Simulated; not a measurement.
# Ru2LiO6Ag3, r2SCAN: a self-consistent calculation at fixed positions

Program: an electronic-structure code (development build), plane waves with its own PAW datasets. The cell matches entry 7700109 of the Crystallography Open Database, at 0.981 times its volume per atom.

## Input

Lengths are in Å, energies in eV and positions fractional. Keys for the starting density, mixing and convergence are left out.

```yaml
crystal:
  lattice:
    - [2.596329, 4.489063, 0.0]
    - [2.596329, -4.489063, 0.0]
    - [1.756635, 0.0, -6.242746]
  atoms:
    - { symbol: Ru, position: [0.3337, 0.6663, 0.0] }
    - { symbol: Ru, position: [0.6663, 0.3337, 0.0] }
    - { symbol: Li, position: [0.0, 0.0, 0.0] }
    - { symbol: O, position: [0.39, 0.39, 0.848] }
    - { symbol: O, position: [0.61, 0.61, 0.152] }
    - { symbol: O, position: [0.7214, 0.0746, 0.836] }
    - { symbol: O, position: [0.9254, 0.2786, 0.164] }
    - { symbol: O, position: [0.2786, 0.9254, 0.164] }
    - { symbol: O, position: [0.0746, 0.7214, 0.836] }
    - { symbol: Ag, position: [0.8234, 0.1766, 0.5] }
    - { symbol: Ag, position: [0.1766, 0.8234, 0.5] }
    - { symbol: Ag, position: [0.5, 0.5, 0.5] }
kpoints:
  mp_grid: { grid: [4, 4, 3], shift: [0.0, 0.0, 0.0] }
magnetization:
  spin_polarized: false
scf:
  occupations: { method: gaussian, width: 0.058 }
  lower_state_search: "off"
hamiltonian:
  pseudopotentials: { kind: paw }
  xc: r2scan
basis:
  ecutwfc: 500
```

## Result

- Free energy: -38204.3879 eV per cell, -3183.6990 eV per atom (its zero depends on the PAW datasets)
- Energy extrapolated to zero smearing: -38204.3756 eV per cell
- Valence electrons: 128
- k-points at the start of the run: 17
- Spin: not polarised

Electrons near each atom are the smooth valence density's integral over a sphere (radii in Å: Ru 1.40, Li 1.40, O 0.95, Ag 1.40). The spheres may overlap, only waves up to 11 Å⁻¹ are summed, and the values aren't ionic charges.

| Atom | Electrons |
|---|---|
| Ru 1 | 15.87 |
| Ru 2 | 15.87 |
| Li 3 | 3.71 |
| O 4 | 5.75 |
| O 5 | 5.75 |
| O 6 | 5.73 |
| O 7 | 5.73 |
| O 8 | 5.73 |
| O 9 | 5.73 |
| Ag 10 | 18.12 |
| Ag 11 | 18.12 |
| Ag 12 | 18.03 |

Long-wave Fourier components of the smooth valence density, as the integral over the cell of the density times exp(-iG·r), in electrons:

| h k l | d, Å | Re | Im |
|---|---|---|---|
| 0 0 1 | 6.243 | -2.70 | 0.00 |
| 1 -1 0 | 4.489 | -15.3 | 0.00 |
| 0 1 0 | 4.367 | -12.2 | 0.00 |
| 1 0 0 | 4.367 | -12.2 | 0.00 |
| 0 1 1 | 4.058 | -8.01 | 0.00 |
| 1 0 1 | 4.058 | -8.01 | 0.00 |
| 1 -1 1 | 3.645 | -6.26 | 0.00 |
| 1 -1 -1 | 3.645 | -6.26 | 0.00 |
| 0 1 -1 | 3.237 | -8.00 | 0.00 |
| 1 0 -1 | 3.237 | -8.00 | 0.00 |
| 0 0 2 | 3.121 | 48.8 | 0.00 |
| 0 1 2 | 2.883 | -8.25 | 0.00 |
| 1 0 2 | 2.883 | -8.25 | 0.00 |
| 1 1 1 | 2.573 | -31.5 | 0.00 |

This state isn't known to be the ground state.
